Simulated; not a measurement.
# SeCs2Cl6, PBE: a self-consistent calculation at fixed positions

Program: an electronic-structure code (development build), plane waves with its own PAW datasets. The cell is a known structure type with other elements put in, then strained and with its atoms displaced. It was generated, and needn't be a real material.

## Input

Lengths are in Å, energies in eV and positions fractional. Keys for the starting density, mixing and convergence are left out.

```yaml
crystal:
  lattice:
    - [-0.006, 5.057984, 5.097998]
    - [5.011957, 0.00062, 5.091378]
    - [4.988933, 5.02834, 0.023645]
  atoms:
    - { symbol: Se, position: [0.016403, 0.988322, 0.986069] }
    - { symbol: Cs, position: [0.232454, 0.2618, 0.248867] }
    - { symbol: Cs, position: [0.749394, 0.757002, 0.747916] }
    - { symbol: Cl, position: [0.769547, 0.235907, 0.234727] }
    - { symbol: Cl, position: [0.245201, 0.756374, 0.220487] }
    - { symbol: Cl, position: [0.246939, 0.764022, 0.73546] }
    - { symbol: Cl, position: [0.748696, 0.240411, 0.755819] }
    - { symbol: Cl, position: [0.236083, 0.233294, 0.768439] }
    - { symbol: Cl, position: [0.745668, 0.738789, 0.244314] }
kpoints:
  mp_grid: { grid: [3, 3, 3], shift: [0.5, 0.0, 0.0] }
magnetization:
  spin_polarized: false
scf:
  occupations: { method: fermi_dirac }
  lower_state_search: "off"
hamiltonian:
  pseudopotentials: { kind: paw }
  xc: pbe
basis:
  ecutwfc: 420
```

## Result

- Free energy: -23297.7046 eV per cell, -2588.6338 eV per atom (its zero depends on the PAW datasets)
- Energy extrapolated to zero smearing: -23297.7046 eV per cell
- Valence electrons: 76
- k-points at the start of the run: 14
- Spin: not polarised

Electrons near each atom are the smooth valence density's integral over a sphere (radii in Å: Se 1.40, Cs 1.40, Cl 1.28). The spheres may overlap, only waves up to 11 Å⁻¹ are summed, and the values aren't ionic charges.

| Atom | Electrons |
|---|---|
| Se 1 | 14.78 |
| Cs 2 | 6.70 |
| Cs 3 | 6.70 |
| Cl 4 | 6.17 |
| Cl 5 | 6.20 |
| Cl 6 | 6.18 |
| Cl 7 | 6.17 |
| Cl 8 | 6.18 |
| Cl 9 | 6.14 |

Long-wave Fourier components of the smooth valence density, as the integral over the cell of the density times exp(-iG·r), in electrons:

| h k l | d, Å | Re | Im |
|---|---|---|---|
| 1 0 0 | 5.839 | 15.9 | -1.21 |
| 1 1 1 | 5.830 | 14.2 | 0.97 |
| 0 1 0 | 5.829 | 15.5 | 1.03 |
| 0 0 1 | 5.793 | 16.0 | 1.21 |
| 1 1 0 | 5.083 | 12.7 | -2.23 |
| 1 0 1 | 5.043 | 12.8 | -1.37 |
| 0 1 1 | 5.003 | 12.5 | 3.13 |
| 2 1 1 | 3.591 | 11.2 | -2.56 |
| 1 2 1 | 3.572 | 11.1 | 0.06 |
| 0 1 -1 | 3.569 | 11.2 | -2.06 |
| 1 -1 0 | 3.562 | 10.9 | -1.02 |
| 1 0 -1 | 3.560 | 10.9 | -1.89 |
| 1 1 2 | 3.542 | 11.1 | -0.27 |
| 2 2 1 | 3.065 | 11.6 | 0.30 |

This state isn't known to be the ground state.
